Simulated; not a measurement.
# B15P16, PBE: a self-consistent calculation at fixed positions

Program: an electronic-structure code (development build), plane waves with its own PAW datasets. The cell is a crystal's, with a point defect. It was generated, and needn't be a real material.

## Input

Lengths are in Å, energies in eV and positions fractional. Keys for the starting density, mixing and convergence are left out.

```yaml
crystal:
  lattice:
    - [-4.5322699, 4.5322699, 4.5322699]
    - [4.5322699, -4.5322699, 4.5322699]
    - [4.5322699, 4.5322699, -4.5322699]
  atoms:
    - { symbol: B, position: [0.0, 0.25, 0.75] }
    - { symbol: B, position: [0.0, 0.5, 0.5] }
    - { symbol: B, position: [0.0, 0.75, 0.25] }
    - { symbol: B, position: [0.25, 0.0, 0.75] }
    - { symbol: B, position: [0.25, 0.25, 0.5] }
    - { symbol: B, position: [0.25, 0.5, 0.25] }
    - { symbol: B, position: [0.25, 0.75, 0.0] }
    - { symbol: B, position: [0.5, 0.0, 0.5] }
    - { symbol: B, position: [0.5, 0.25, 0.25] }
    - { symbol: B, position: [0.5, 0.5, 0.0] }
    - { symbol: B, position: [0.5, 0.75, 0.75] }
    - { symbol: B, position: [0.75, 0.0, 0.25] }
    - { symbol: B, position: [0.75, 0.25, 0.0] }
    - { symbol: B, position: [0.75, 0.5, 0.75] }
    - { symbol: B, position: [0.75, 0.75, 0.5] }
    - { symbol: P, position: [0.267669817, 0.267669817, 0.267669817], spin: 0.5 }
    - { symbol: P, position: [0.25, 0.5, 0.0] }
    - { symbol: P, position: [0.25, 0.75, 0.75] }
    - { symbol: P, position: [0.25, 0.0, 0.5] }
    - { symbol: P, position: [0.5, 0.25, 0.0] }
    - { symbol: P, position: [0.5, 0.5, 0.75] }
    - { symbol: P, position: [0.5, 0.75, 0.5] }
    - { symbol: P, position: [0.5, 0.0, 0.25] }
    - { symbol: P, position: [0.75, 0.25, 0.75] }
    - { symbol: P, position: [0.75, 0.5, 0.5] }
    - { symbol: P, position: [0.75, 0.75, 0.25] }
    - { symbol: P, position: [0.732330183, 0.0, 0.0], spin: 0.5 }
    - { symbol: P, position: [0.0, 0.25, 0.5] }
    - { symbol: P, position: [0.0, 0.5, 0.25] }
    - { symbol: P, position: [0.0, 0.732330183, 0.0], spin: 0.5 }
    - { symbol: P, position: [0.0, 0.0, 0.732330183], spin: 0.5 }
kpoints:
  mp_grid: { grid: [3, 3, 3], shift: [0.0, 0.0, 0.0] }
magnetization:
  spin_polarized: true
scf:
  occupations: { method: fermi_dirac }
hamiltonian:
  pseudopotentials: { kind: paw }
  xc: pbe
basis:
  ecutwfc: 420
total_charge: -1
```

## Result

- Free energy: -14429.7273 eV per cell, -465.4751 eV per atom (its zero depends on the PAW datasets)
- Energy extrapolated to zero smearing: -14429.6230 eV per cell
- Valence electrons: 126
- k-points at the start of the run: 4
- Spin: collinear, with every site's spin moment under 0.01 μB

Electrons near each atom are the smooth valence density's integral over a sphere (radii in Å: B 1.15, P 1.39). The spheres may overlap, only waves up to 11 Å⁻¹ are summed, and the values aren't ionic charges.

| Atom | Electrons |
|---|---|
| B 1 | 3.35 |
| B 2 | 3.33 |
| B 3 | 3.35 |
| B 4 | 3.35 |
| B 5 | 3.35 |
| B 6 | 3.35 |
| B 7 | 3.35 |
| B 8 | 3.33 |
| B 9 | 3.35 |
| B 10 | 3.33 |
| B 11 | 3.35 |
| B 12 | 3.35 |
| B 13 | 3.35 |
| B 14 | 3.35 |
| B 15 | 3.35 |
| P 16 | 5.08 |
| P 17 | 5.23 |
| P 18 | 5.23 |
| P 19 | 5.23 |
| P 20 | 5.23 |
| P 21 | 5.23 |
| P 22 | 5.23 |
| P 23 | 5.23 |
| P 24 | 5.23 |
| P 25 | 5.23 |
| P 26 | 5.23 |
| P 27 | 5.08 |
| P 28 | 5.23 |
| P 29 | 5.23 |
| P 30 | 5.08 |
| P 31 | 5.08 |

Long-wave Fourier components of the smooth valence density, as its integral over the cell times exp(-iG·r), in electrons:

| h k l | d, Å | Re | Im |
|---|---|---|---|
| 0 0 1 | 6.410 | -3.28 | 0.00 |
| 0 1 0 | 6.410 | -3.28 | 0.00 |
| 0 1 -1 | 6.410 | -3.28 | 0.00 |
| 1 0 0 | 6.410 | -3.28 | 0.00 |
| 1 0 -1 | 6.410 | -3.28 | 0.00 |
| 1 -1 0 | 6.410 | -3.28 | 0.00 |
| 1 1 -1 | 4.532 | -3.46 | 0.00 |
| 1 -1 1 | 4.532 | -3.46 | 0.00 |
| 1 -1 -1 | 4.532 | -3.46 | 0.00 |
| 0 1 1 | 3.701 | -2.23 | 0.60 |
| 0 1 -2 | 3.701 | -2.23 | 0.60 |
| 0 2 -1 | 3.701 | -2.23 | -0.60 |
| 1 0 1 | 3.701 | -2.23 | 0.60 |
| 1 0 -2 | 3.701 | -2.23 | 0.60 |

This state isn't known to be the ground state.
